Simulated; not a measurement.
# Bi2, PBE: a self-consistent calculation at fixed positions

Program: an electronic-structure code (development build), plane waves with its own PAW datasets. The system is an isolated atom, molecule or cluster in a periodic box.

## Input

Lengths are in Å, energies in eV and positions fractional. Keys for the starting density, mixing and convergence are left out.

```yaml
crystal:
  lattice:
    - [13.162164, 0.0, 0.0]
    - [0.0, 12.493233, 0.0]
    - [0.0, 0.0, 9.687144]
  atoms:
    - { symbol: Bi, position: [0.143525, 0.026111, 0.041415] }
    - { symbol: Bi, position: [0.031912, 0.255203, 0.904446] }
kpoints:
  mp_grid: { grid: [1, 1, 1], shift: [0.0, 0.0, 0.0] }
magnetization:
  spin_polarized: false
scf:
  occupations: { method: fermi_dirac }
  lower_state_search: "off"
hamiltonian:
  pseudopotentials: { kind: paw }
  xc: pbe
basis:
  ecutwfc: 420
```

## Result

- Free energy: -24788.9026 eV per cell, -12394.4513 eV per atom (its zero depends on the PAW datasets)
- Energy extrapolated to zero smearing: -24788.8539 eV per cell
- Valence electrons: 30
- k-points at the start of the run: 1
- Spin: not polarised

Electrons near each atom are the smooth valence density's integral over a sphere (radii in Å: Bi 1.40). The spheres may overlap, only waves up to 11 Å⁻¹ are summed, and the values aren't ionic charges.

| Atom | Electrons |
|---|---|
| Bi 1 | 12.62 |
| Bi 2 | 12.62 |

Long-wave Fourier components of the smooth valence density, as its integral over the cell times exp(-iG·r), in electrons:

| h k l | d, Å | Re | Im |
|---|---|---|---|
| 1 0 0 | 13.162 | 23.0 | -14.2 |
| 0 1 0 | 12.493 | 13.7 | -16.7 |
| 0 0 1 | 9.687 | 24.9 | 4.28 |
| 1 1 0 | 9.061 | 3.48 | -25.4 |
| 1 -1 0 | 9.061 | 12.6 | 4.37 |
| 1 0 1 | 7.802 | 17.7 | -7.09 |
| 1 0 -1 | 7.802 | 20.0 | -17.6 |
| 0 1 1 | 7.655 | 19.3 | -16.7 |
| 0 1 -1 | 7.655 | 5.46 | -9.61 |
| 1 1 1 | 6.617 | 7.70 | -24.4 |
| 1 1 -1 | 6.617 | -0.61 | -17.9 |
| 1 -1 1 | 6.617 | 1.80 | 0.99 |
| 1 -1 -1 | 6.617 | 20.3 | 3.33 |
| 2 0 0 | 6.581 | 8.84 | -17.5 |

This state isn't known to be the ground state.
